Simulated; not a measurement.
# Cl2N2Cu2, r2SCAN: a self-consistent calculation at fixed positions

Program: an electronic-structure code (development build), plane waves with its own PAW datasets. The cell is a known structure type with other elements put in, at an estimated volume. It was generated, and needn't be a real material.

## Input

Lengths are in Å, energies in eV and positions fractional. Keys for the starting density, mixing and convergence are left out.

```yaml
crystal:
  lattice:
    - [1.764984, 3.057041, 0.0]
    - [-1.764984, 3.057041, 0.0]
    - [0.0, -2.038027, 9.034788]
  symmetry: { detect: false, time_reversal: true }
  atoms:
    - { symbol: Cl, position: [0.3868, 0.3868, 0.1604] }
    - { symbol: Cl, position: [0.6132, 0.6132, 0.8396] }
    - { symbol: "N", position: [0.2039, 0.2039, 0.6117] }
    - { symbol: "N", position: [0.7961, 0.7961, 0.3883] }
    - { symbol: Cu, position: [0.1194, 0.1194, 0.3582], spin: 1.0 }
    - { symbol: Cu, position: [0.8806, 0.8806, 0.6418], spin: 1.0 }
kpoints:
  mp_grid: { grid: [6, 6, 2], shift: [0.0, 0.0, 0.0] }
magnetization:
  spin_polarized: true
  magnetic_field: -56.85
scf:
  occupations: { method: fermi_dirac }
  lower_state_search: standard
hamiltonian:
  pseudopotentials: { kind: paw }
  xc: r2scan
basis:
  ecutwfc: 500
```

## Result

- Free energy: -16193.9626 eV per cell, -2698.9938 eV per atom (its zero depends on the PAW datasets)
- Energy extrapolated to zero smearing: -16193.9466 eV per cell
- Valence electrons: 62
- k-points at the start of the run: 40
- Spin: collinear
- Total spin moment of the cell: about 0.0 μB

Electrons near each atom are the smooth valence density's integral over a sphere (radii in Å: Cl 1.28, N 1.02, Cu 1.40). The spheres may overlap, only waves up to 11 Å⁻¹ are summed, and the values aren't ionic charges. The spin moments are the program's own, from other spheres that don't overlap.

| Atom | Electrons | Spin moment, μB |
|---|---|---|
| Cl 1 | 6.05 | 0.41 |
| Cl 2 | 6.05 | -0.41 |
| N 3 | 4.48 | -1.04 |
| N 4 | 4.48 | 1.04 |
| Cu 5 | 18.54 | 0.51 |
| Cu 6 | 18.54 | -0.51 |

Long-wave Fourier components of the smooth valence density, as its integral over the cell times exp(-iG·r), in electrons:

| h k l | d, Å | Re | Im |
|---|---|---|---|
| 0 0 1 | 9.035 | -23.3 | 0.00 |
| 0 0 2 | 4.517 | -9.95 | 0.00 |
| 0 1 0 | 3.038 | 17.8 | 0.00 |
| 1 0 0 | 3.038 | 17.8 | 0.00 |
| 1 1 -1 | 3.038 | 17.8 | 0.00 |
| 0 0 3 | 3.012 | 22.2 | 0.00 |
| 0 1 -1 | 2.982 | -2.42 | 0.00 |
| 1 0 -1 | 2.982 | -2.42 | 0.00 |
| 1 1 0 | 2.982 | -2.42 | 0.00 |
| 0 1 1 | 2.787 | -31.1 | 0.00 |
| 1 0 1 | 2.787 | -31.1 | 0.00 |
| 1 1 -2 | 2.787 | -31.1 | 0.00 |
| 0 1 -2 | 2.663 | -11.3 | 0.00 |
| 1 0 -2 | 2.663 | -11.3 | 0.00 |

This state isn't known to be the ground state.
